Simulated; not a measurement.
# SiK2F6, a composed functional: a self-consistent calculation at fixed positions

Program: an electronic-structure code (development build), plane waves with its own PAW datasets. The cell is strained, with displaced atoms. It was generated, and needn't be a real material.

## Input

Lengths are in Å, energies in eV and positions fractional. Keys for the starting density, mixing and convergence are left out.

```yaml
crystal:
  lattice:
    - [0.004019, 4.122846, 4.124843]
    - [4.112863, 0.007249, 4.121614]
    - [4.108773, 4.115526, 0.011339]
  atoms:
    - { symbol: Si, position: [0.972612, 0.996661, 0.010882] }
    - { symbol: K, position: [0.243404, 0.249219, 0.286701] }
    - { symbol: K, position: [0.767284, 0.689055, 0.758851] }
    - { symbol: F, position: [0.792966, 0.211787, 0.203034] }
    - { symbol: F, position: [0.199726, 0.803426, 0.229223] }
    - { symbol: F, position: [0.197568, 0.822628, 0.774006] }
    - { symbol: F, position: [0.80831, 0.22748, 0.757388] }
    - { symbol: F, position: [0.192998, 0.224327, 0.868303] }
    - { symbol: F, position: [0.766691, 0.795122, 0.224128] }
kpoints:
  mp_grid: { grid: [4, 4, 4], shift: [0.0, 0.5, 0.5] }
magnetization:
  spin_polarized: false
scf:
  occupations: { method: fermi_dirac, width: 0.0207 }
  lower_state_search: "off"
hamiltonian:
  pseudopotentials: { kind: paw }
  xc: { exchange: r2scan, correlation: pbesol }
basis:
  ecutwfc: 500
```

## Result

- Free energy: -8612.7034 eV per cell, -956.9670 eV per atom (its zero depends on the PAW datasets)
- Energy extrapolated to zero smearing: -8612.7034 eV per cell
- Valence electrons: 64
- k-points at the start of the run: 32
- Spin: not polarised

Electrons near each atom are the smooth valence density's integral over a sphere (radii in Å: Si 1.40, K 1.40, F 0.96). The spheres may overlap, only waves up to 11 Å⁻¹ are summed, and the values aren't ionic charges.

| Atom | Electrons |
|---|---|
| Si 1 | 6.74 |
| K 2 | 7.83 |
| K 3 | 7.83 |
| F 4 | 6.85 |
| F 5 | 6.78 |
| F 6 | 6.82 |
| F 7 | 6.82 |
| F 8 | 6.79 |
| F 9 | 6.83 |

Long-wave Fourier components of the smooth valence density, as its integral over the cell times exp(-iG·r), in electrons:

| h k l | d, Å | Re | Im |
|---|---|---|---|
| 1 1 1 | 4.759 | 10.5 | -0.12 |
| 1 0 0 | 4.753 | 14.0 | 0.56 |
| 0 1 0 | 4.748 | 9.70 | -1.49 |
| 0 0 1 | 4.742 | 10.2 | -1.30 |
| 1 1 0 | 4.117 | 2.74 | -4.94 |
| 1 0 1 | 4.115 | 2.21 | 1.46 |
| 0 1 1 | 4.109 | 2.78 | -5.24 |
| 2 1 1 | 2.916 | 1.48 | 2.38 |
| 1 2 1 | 2.911 | 1.35 | 4.11 |
| 1 -1 0 | 2.908 | 3.00 | -1.83 |
| 1 1 2 | 2.908 | -1.41 | -6.23 |
| 0 1 -1 | 2.906 | 2.07 | 0.86 |
| 1 0 -1 | 2.906 | 3.73 | -2.48 |
| 2 2 1 | 2.486 | -0.54 | -0.45 |

This state isn't known to be the ground state.
